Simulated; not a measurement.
# Hg2Sm2Cs2Se6, a composed functional: a self-consistent calculation at fixed positions

Program: an electronic-structure code (development build), plane waves with its own PAW datasets. The cell is strained, with displaced atoms. It was generated, and needn't be a real material.

## Input

Lengths are in Å, energies in eV and positions fractional. Keys for the starting density, mixing and convergence are left out.

```yaml
crystal:
  lattice:
    - [4.354347, 0.118193, -0.008264]
    - [1.958809, -7.840027, -0.125983]
    - [0.021433, -0.171061, -11.379639]
  atoms:
    - { symbol: Hg, position: [0.454144, 0.084253, 0.738892] }
    - { symbol: Hg, position: [0.497156, 0.953823, 0.243256] }
    - { symbol: Sm, position: [0.031014, 0.985972, 0.989272] }
    - { symbol: Sm, position: [0.007524, 0.003461, 0.503515] }
    - { symbol: Cs, position: [0.708587, 0.491127, 0.742953] }
    - { symbol: Cs, position: [0.250877, 0.484162, 0.255305] }
    - { symbol: Se, position: [0.401376, 0.243554, 0.962632] }
    - { symbol: Se, position: [0.603803, 0.758155, 0.457114] }
    - { symbol: Se, position: [0.605135, 0.733173, 0.038523] }
    - { symbol: Se, position: [0.363702, 0.266648, 0.528929] }
    - { symbol: Se, position: [0.040192, 0.878939, 0.768072] }
    - { symbol: Se, position: [0.961157, 0.112676, 0.272058] }
kpoints:
  mp_grid: { grid: [4, 3, 2], shift: [0.5, 0.0, 0.0] }
magnetization:
  spin_polarized: false
scf:
  occupations: { method: fermi_dirac, width: 0.0527 }
  lower_state_search: "off"
hamiltonian:
  pseudopotentials: { kind: paw }
  xc:
    exchange: { pbe: { weight: 1.0, kappa: 1.139, mu: 0.129 } }
    correlation: pbesol
basis:
  ecutwfc: 420
```

## Result

- Free energy: -87431.6970 eV per cell, -7285.9747 eV per atom (its zero depends on the PAW datasets)
- Energy extrapolated to zero smearing: -87431.3034 eV per cell
- Valence electrons: 186
- k-points at the start of the run: 12
- Spin: not polarised

Electrons near each atom are the smooth valence density's integral over a sphere (radii in Å: Hg 1.40, Sm 1.40, Cs 1.40, Se 1.40). The spheres may overlap, only waves up to 11 Å⁻¹ are summed, and the values aren't ionic charges.

| Atom | Electrons |
|---|---|
| Hg 1 | 18.54 |
| Hg 2 | 18.62 |
| Sm 3 | 13.67 |
| Sm 4 | 13.65 |
| Cs 5 | 6.69 |
| Cs 6 | 6.68 |
| Se 7 | 14.94 |
| Se 8 | 14.95 |
| Se 9 | 14.91 |
| Se 10 | 14.94 |
| Se 11 | 15.05 |
| Se 12 | 15.16 |

Long-wave Fourier components of the smooth valence density, as its integral over the cell times exp(-iG·r), in electrons:

| h k l | d, Å | Re | Im |
|---|---|---|---|
| 0 0 1 | 11.376 | -1.63 | -0.07 |
| 0 1 0 | 7.888 | 67.8 | -3.63 |
| 0 1 1 | 6.577 | 7.42 | 3.98 |
| 0 1 -1 | 6.391 | -8.13 | 5.86 |
| 0 0 2 | 5.688 | 2.48 | 6.37 |
| 0 1 2 | 4.682 | -15.6 | 8.16 |
| 0 1 -2 | 4.548 | -15.8 | -1.40 |
| 1 0 0 | 4.253 | -24.1 | -9.20 |
| 1 1 0 | 4.135 | -15.5 | -3.47 |
| 1 0 -1 | 3.988 | -10.6 | -1.36 |
| 1 0 1 | 3.979 | 6.61 | 1.85 |
| 0 2 0 | 3.944 | 2.74 | -1.61 |
| 1 1 1 | 3.902 | -17.6 | 2.93 |
| 1 1 -1 | 3.870 | 22.3 | -2.50 |

This state isn't known to be the ground state.
